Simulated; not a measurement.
# CeSi2Os2, a composed functional: a self-consistent calculation at fixed positions

Program: an electronic-structure code (development build), plane waves with its own PAW datasets. The cell is a known structure type with other elements put in, at an estimated volume. It was generated, and needn't be a real material.

## Input

Lengths are in Å, energies in eV and positions fractional. Keys for the starting density, mixing and convergence are left out.

```yaml
crystal:
  lattice:
    - [0.0, 4.188739, 0.0]
    - [4.188739, 0.0, 0.0]
    - [2.09437, 2.09437, -4.886067]
  atoms:
    - { symbol: Ce, position: [0.0, 0.0, 0.0] }
    - { symbol: Si, position: [0.375, 0.375, 0.25] }
    - { symbol: Si, position: [0.625, 0.625, 0.75] }
    - { symbol: Os, position: [0.75, 0.25, 0.5] }
    - { symbol: Os, position: [0.25, 0.75, 0.5] }
kpoints:
  mp_grid: { grid: [5, 5, 4], shift: [0.5, 0.5, 0.5] }
magnetization:
  spin_polarized: false
scf:
  occupations: { method: fermi_dirac }
  lower_state_search: "off"
hamiltonian:
  pseudopotentials: { kind: paw }
  xc: { exchange: slater, correlation: pbe }
basis:
  ecutwfc: 420
```

## Result

- Free energy: -29585.0699 eV per cell, -5917.0140 eV per atom (its zero depends on the PAW datasets)
- Energy extrapolated to zero smearing: -29584.9825 eV per cell
- Valence electrons: 52
- k-points at the start of the run: 30
- Spin: not polarised

Electrons near each atom are the smooth valence density's integral over a sphere (radii in Å: Ce 1.40, Si 1.40, Os 1.40). The spheres may overlap, only waves up to 11 Å⁻¹ are summed, and the values aren't ionic charges.

| Atom | Electrons |
|---|---|
| Ce 1 | 9.31 |
| Si 2 | 4.00 |
| Si 3 | 4.00 |
| Os 4 | 15.04 |
| Os 5 | 15.04 |

Long-wave Fourier components of the smooth valence density, as its integral over the cell times exp(-iG·r), in electrons:

| h k l | d, Å | Re | Im |
|---|---|---|---|
| 0 0 1 | 4.886 | -17.5 | 0.00 |
| 0 1 0 | 3.850 | 3.88 | 0.00 |
| 0 1 1 | 3.850 | 3.88 | 0.00 |
| 1 0 0 | 3.850 | 3.88 | 0.00 |
| 1 0 1 | 3.850 | 3.88 | 0.00 |
| 1 1 1 | 2.962 | -11.5 | 0.00 |
| 1 -1 0 | 2.962 | -11.5 | 0.00 |
| 0 1 2 | 2.571 | 4.16 | 0.00 |
| 0 1 -1 | 2.571 | 4.16 | 0.00 |
| 1 0 2 | 2.571 | 4.16 | 0.00 |
| 1 0 -1 | 2.571 | 4.16 | 0.00 |
| 1 1 0 | 2.533 | 17.9 | 0.00 |
| 1 1 2 | 2.533 | 17.9 | 0.00 |
| 1 -1 1 | 2.533 | 17.9 | 0.00 |

This state isn't known to be the ground state.
